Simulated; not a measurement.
# K2Au6O8, a composed functional: a self-consistent calculation at fixed positions

Program: an electronic-structure code (development build), plane waves with its own PAW datasets. The cell is a crystal's, with a point defect. It was generated, and needn't be a real material.

## Input

Lengths are in Å, energies in eV and positions fractional. Keys for the starting density, mixing and convergence are left out.

```yaml
crystal:
  lattice:
    - [6.387565, 0.014606, 0.186239]
    - [0.014606, 6.301955, 0.011175]
    - [0.186239, 0.011175, 6.247313]
  atoms:
    - { symbol: K, position: [0.003697, 0.997547, 0.000568] }
    - { symbol: K, position: [0.495128, 0.507807, 0.498412] }
    - { symbol: Au, position: [0.248391, 0.003481, 0.492164] }
    - { symbol: O, position: [0.509848, 0.748387, 0.996725] }
    - { symbol: Au, position: [0.750511, 0.00437, 0.497418] }
    - { symbol: Au, position: [0.502129, 0.246516, 0.99833] }
    - { symbol: Au, position: [0.004074, 0.513032, 0.750242] }
    - { symbol: Au, position: [0.001125, 0.486856, 0.258717] }
    - { symbol: O, position: [0.249388, 0.248977, 0.250802] }
    - { symbol: O, position: [0.247757, 0.742881, 0.750269] }
    - { symbol: O, position: [0.750833, 0.747291, 0.249152] }
    - { symbol: O, position: [0.756739, 0.243122, 0.743474] }
    - { symbol: O, position: [0.753298, 0.752632, 0.756661] }
    - { symbol: O, position: [0.750681, 0.254141, 0.246776] }
    - { symbol: O, position: [0.248235, 0.246515, 0.752817] }
    - { symbol: Au, position: [0.249379, 0.737734, 0.256607] }
kpoints:
  mp_grid: { grid: [3, 3, 3], shift: [0.5, 0.0, 0.0] }
magnetization:
  spin_polarized: false
scf:
  occupations: { method: gaussian, width: 0.0128 }
  lower_state_search: "off"
hamiltonian:
  pseudopotentials: { kind: paw }
  xc: { exchange: { pbe: 0.73, b88: 0.27 }, correlation: vwn5 }
basis:
  ecutwfc: 420
```

## Result

- Free energy: -87229.6399 eV per cell, -5451.8525 eV per atom (its zero depends on the PAW datasets)
- Energy extrapolated to zero smearing: -87229.6397 eV per cell
- Valence electrons: 180
- k-points at the start of the run: 14
- Spin: not polarised

Electrons near each atom are the smooth valence density's integral over a sphere (radii in Å: K 1.40, Au 1.40, O 0.95). The spheres may overlap, only waves up to 11 Å⁻¹ are summed, and the values aren't ionic charges.

| Atom | Electrons |
|---|---|
| K 1 | 7.97 |
| K 2 | 7.99 |
| Au 3 | 18.01 |
| O 4 | 5.25 |
| Au 5 | 17.65 |
| Au 6 | 17.57 |
| Au 7 | 17.65 |
| Au 8 | 18.02 |
| O 9 | 5.56 |
| O 10 | 5.44 |
| O 11 | 5.41 |
| O 12 | 5.51 |
| O 13 | 5.40 |
| O 14 | 5.52 |
| O 15 | 5.49 |
| Au 16 | 18.38 |

Long-wave Fourier components of the smooth valence density, as its integral over the cell times exp(-iG·r), in electrons:

| h k l | d, Å | Re | Im |
|---|---|---|---|
| 1 0 0 | 6.379 | 12.0 | -11.6 |
| 0 1 0 | 6.302 | -0.87 | -0.30 |
| 0 0 1 | 6.239 | -12.4 | -12.0 |
| 1 0 1 | 4.598 | -17.9 | 1.38 |
| 1 1 0 | 4.493 | -6.71 | 11.3 |
| 1 -1 0 | 4.473 | -26.1 | -7.61 |
| 0 1 1 | 4.441 | -7.95 | -8.88 |
| 0 1 -1 | 4.426 | -22.5 | -10.0 |
| 1 0 -1 | 4.335 | 2.03 | 1.26 |
| 1 1 1 | 3.724 | -3.28 | 0.07 |
| 1 -1 1 | 3.704 | 3.29 | -0.95 |
| 1 1 -1 | 3.572 | 1.39 | 17.0 |
| 1 -1 -1 | 3.570 | -0.18 | -17.6 |
| 2 0 0 | 3.190 | -16.8 | -1.61 |

This state isn't known to be the ground state.
